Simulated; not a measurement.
# O4Cu2B2, PBE +U: a self-consistent calculation at fixed positions

Program: an electronic-structure code (development build), plane waves with its own PAW datasets. The cell is a known structure type with other elements put in, at an estimated volume. It was generated, and needn't be a real material.

## Input

Lengths are in Å, energies in eV and positions fractional. Keys for the starting density, mixing and convergence are left out.

```yaml
crystal:
  lattice:
    - [2.61089239, 0.0, 0.0]
    - [-1.3054457, 2.26110177, 0.0]
    - [0.0, 0.0, 10.65618973]
  atoms:
    - { symbol: O, position: [0.3333, 0.6667, 0.0804] }
    - { symbol: O, position: [0.6666, 0.3333, 0.5804] }
    - { symbol: O, position: [0.3333, 0.6667, 0.4196] }
    - { symbol: O, position: [0.6667, 0.3334, 0.9196] }
    - { symbol: Cu, position: [0.3333, 0.6667, 0.25] }
    - { symbol: Cu, position: [0.6666, 0.3333, 0.75] }
    - { symbol: B, position: [0.0, 0.0, 0.0] }
    - { symbol: B, position: [0.0, 0.0, 0.5] }
kpoints:
  mp_grid: { grid: [8, 8, 2], shift: [0.0, 0.0, 0.5] }
magnetization:
  spin_polarized: true
scf:
  occupations: { method: fermi_dirac, width: 0.09 }
hamiltonian:
  pseudopotentials: { kind: paw }
  xc: pbe
  hubbard:
    projectors: all-electron-ortho-atomic
    sites:
      - { species: Cu, l: d, u_eff: 3.88 }
      - { species: O, l: p, u_eff: 0.0 }
    v: [{ species: [Cu, O], l: [d, p], v: 1.01, r_cut: 2.169 }]
basis:
  ecutwfc: 420
```

## Result

- Free energy: -15828.5128 eV per cell, -1978.5641 eV per atom (its zero depends on the PAW datasets)
- Energy extrapolated to zero smearing: -15828.5128 eV per cell
- Valence electrons: 68
- k-points at the start of the run: 64
- Spin: collinear, with every site's spin moment under 0.01 μB

Electrons near each atom are the smooth valence density's integral over a sphere (radii in Å: O 0.95, Cu 1.40, B 1.15). The spheres may overlap, only waves up to 11 Å⁻¹ are summed, and the values aren't ionic charges.

| Atom | Electrons |
|---|---|
| O 1 | 5.85 |
| O 2 | 5.85 |
| O 3 | 5.85 |
| O 4 | 5.85 |
| Cu 5 | 19.47 |
| Cu 6 | 19.47 |
| B 7 | 3.30 |
| B 8 | 3.30 |

Long-wave Fourier components of the smooth valence density, as the integral over the cell of the density times exp(-iG·r), in electrons:

| h k l | d, Å | Re | Im |
|---|---|---|---|
| 0 0 2 | 5.328 | -18.6 | 0.00 |
| 0 0 4 | 2.664 | 22.4 | 0.00 |
| 0 1 0 | 2.261 | -18.2 | 0.00 |
| 1 0 0 | 2.261 | -18.2 | -0.01 |
| 1 -1 0 | 2.261 | -18.2 | -0.01 |
| 0 1 1 | 2.212 | 27.0 | 0.00 |
| 0 1 -1 | 2.212 | -27.0 | 0.00 |
| 1 0 1 | 2.212 | -27.0 | -0.01 |
| 1 0 -1 | 2.212 | 27.0 | 0.01 |
| 1 -1 1 | 2.212 | 27.0 | 0.01 |
| 1 -1 -1 | 2.212 | -27.0 | -0.01 |
| 0 1 2 | 2.081 | 9.29 | 0.00 |
| 0 1 -2 | 2.081 | 9.29 | 0.00 |
| 1 0 2 | 2.081 | 9.30 | 0.00 |

This state isn't known to be the ground state.
